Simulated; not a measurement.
# I6CoSn, revPBE0: a self-consistent calculation at fixed positions

Program: an electronic-structure code (development build), plane waves with its own PAW datasets. The cell is a known structure type with other elements put in, at an estimated volume. It was generated, and needn't be a real material.

## Input

Lengths are in Å, energies in eV and positions fractional. Keys for the starting density, mixing and convergence are left out.

```yaml
crystal:
  lattice:
    - [7.481146, 0.0, 0.0]
    - [-3.740573, 6.478865, 0.0]
    - [0.0, -4.319239, 6.667609]
  atoms:
    - { symbol: I, position: [0.421, 0.23, 0.249] }
    - { symbol: I, position: [0.019, 0.44, 0.249] }
    - { symbol: I, position: [0.809, 0.828, 0.249] }
    - { symbol: I, position: [0.579, 0.77, 0.751] }
    - { symbol: I, position: [0.981, 0.56, 0.751] }
    - { symbol: I, position: [0.191, 0.172, 0.751] }
    - { symbol: Co, position: [0.5, 0.0, 0.5] }
    - { symbol: Sn, position: [0.0, 0.0, 0.0] }
kpoints:
  mp_grid: { grid: [2, 2, 2], shift: [0, 0, 0] }
magnetization:
  spin_polarized: false
scf:
  occupations: { method: fermi_dirac, width: 0.0724 }
hamiltonian:
  pseudopotentials: { kind: paw }
  xc: revpbe0
basis:
  ecutwfc: 420
```

## Result

The hybrid ran on the mesh above. Its free energy and density were then corrected to a 3×4×3 mesh, by adding the change that a revPBE run showed between the two meshes.

- Free energy: -56285.3229 eV per cell, -7035.6654 eV per atom (its zero depends on the PAW datasets)
- Valence electrons: 133
- k-points at the start of the run: 4
- Spin: not polarised

Electrons near each atom are the smooth valence density's integral over a sphere (radii in Å: I 1.40, Co 1.39, Sn 1.40). The spheres may overlap, only waves up to 11 Å⁻¹ are summed, and the values aren't ionic charges.

| Atom | Electrons |
|---|---|
| I 1 | 15.06 |
| I 2 | 15.06 |
| I 3 | 15.06 |
| I 4 | 15.06 |
| I 5 | 15.06 |
| I 6 | 15.06 |
| Co 7 | 15.52 |
| Sn 8 | 12.07 |

Long-wave Fourier components of the smooth valence density, as its integral over the cell times exp(-iG·r), in electrons:

| h k l | d, Å | Re | Im |
|---|---|---|---|
| 0 0 1 | 6.668 | -2.89 | 0.00 |
| 0 1 -1 | 6.164 | 10.4 | 0.00 |
| 1 0 0 | 6.164 | 10.4 | 0.00 |
| 1 -1 0 | 6.164 | 10.4 | 0.00 |
| 1 0 -1 | 5.438 | 16.9 | 0.00 |
| 1 -1 1 | 5.438 | 16.9 | 0.00 |
| 0 1 0 | 5.438 | 16.9 | 0.00 |
| 0 1 -2 | 3.959 | 31.8 | 0.00 |
| 1 0 1 | 3.959 | 31.8 | 0.00 |
| 1 -1 -1 | 3.959 | 31.8 | 0.00 |
| 1 1 -1 | 3.741 | -8.65 | 0.00 |
| 1 -2 1 | 3.741 | -8.65 | 0.00 |
| 2 -1 0 | 3.741 | -8.65 | 0.00 |
| 1 0 -2 | 3.404 | -15.2 | 0.00 |

This state isn't known to be the ground state.
